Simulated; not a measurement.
# Rh2Ge2Dy2, a composed functional: a self-consistent calculation at fixed positions

Program: an electronic-structure code (development build), plane waves with its own PAW datasets. The cell is a known structure type with other elements put in, at an estimated volume. It was generated, and needn't be a real material.

## Input

Lengths are in Å, energies in eV and positions fractional. Keys for the starting density, mixing and convergence are left out.

```yaml
crystal:
  lattice:
    - [4.268283, 0.0, 0.0]
    - [-2.134142, 3.696446, 0.0]
    - [0.0, 0.0, 7.854394]
  atoms:
    - { symbol: Rh, position: [0.3333, 0.6667, 0.25] }
    - { symbol: Rh, position: [0.6666, 0.3333, 0.75] }
    - { symbol: Ge, position: [0.3333, 0.6667, 0.75] }
    - { symbol: Ge, position: [0.6666, 0.3333, 0.25] }
    - { symbol: Dy, position: [0.0, 0.0, 0.0] }
    - { symbol: Dy, position: [0.0, 0.0, 0.5] }
kpoints:
  mp_grid: { grid: [5, 5, 3], shift: [0.0, 0.0, 0.0] }
magnetization:
  spin_polarized: false
scf:
  occupations: { method: gaussian, width: 0.2342 }
  lower_state_search: "off"
hamiltonian:
  pseudopotentials: { kind: paw }
  xc: { exchange: { rpw86: 0.73, slater: 0.27 }, correlation: vwn5 }
basis:
  ecutwfc: 420
```

## Result

- Free energy: -42824.2277 eV per cell, -7137.3713 eV per atom (its zero depends on the PAW datasets)
- Energy extrapolated to zero smearing: -42823.5818 eV per cell
- Valence electrons: 102
- k-points at the start of the run: 18
- Spin: not polarised

Electrons near each atom are the smooth valence density's integral over a sphere (radii in Å: Rh 1.40, Ge 1.40, Dy 1.40). The spheres may overlap, only waves up to 11 Å⁻¹ are summed, and the values aren't ionic charges.

| Atom | Electrons |
|---|---|
| Rh 1 | 16.42 |
| Rh 2 | 16.42 |
| Ge 3 | 13.23 |
| Ge 4 | 13.23 |
| Dy 5 | 17.95 |
| Dy 6 | 17.95 |

Long-wave Fourier components of the smooth valence density, as the integral over the cell of the density times exp(-iG·r), in electrons:

| h k l | d, Å | Re | Im |
|---|---|---|---|
| 0 0 2 | 3.927 | -18.3 | 0.00 |
| 0 1 0 | 3.696 | 5.60 | 0.00 |
| 1 0 0 | 3.696 | 5.58 | -0.01 |
| 1 -1 0 | 3.696 | 5.58 | -0.01 |
| 0 1 1 | 3.345 | 2.49 | 0.00 |
| 0 1 -1 | 3.345 | -2.49 | 0.00 |
| 1 0 1 | 3.345 | -2.49 | 0.00 |
| 1 0 -1 | 3.345 | 2.49 | 0.00 |
| 1 -1 1 | 3.345 | 2.49 | 0.00 |
| 1 -1 -1 | 3.345 | -2.49 | 0.00 |
| 0 1 2 | 2.692 | 42.2 | 0.00 |
| 0 1 -2 | 2.692 | 42.2 | 0.00 |
| 1 0 2 | 2.692 | 42.2 | 0.01 |
| 1 0 -2 | 2.692 | 42.2 | 0.01 |

This state isn't known to be the ground state. Spin polarisation was switched off, and a magnetic state may lie much lower.
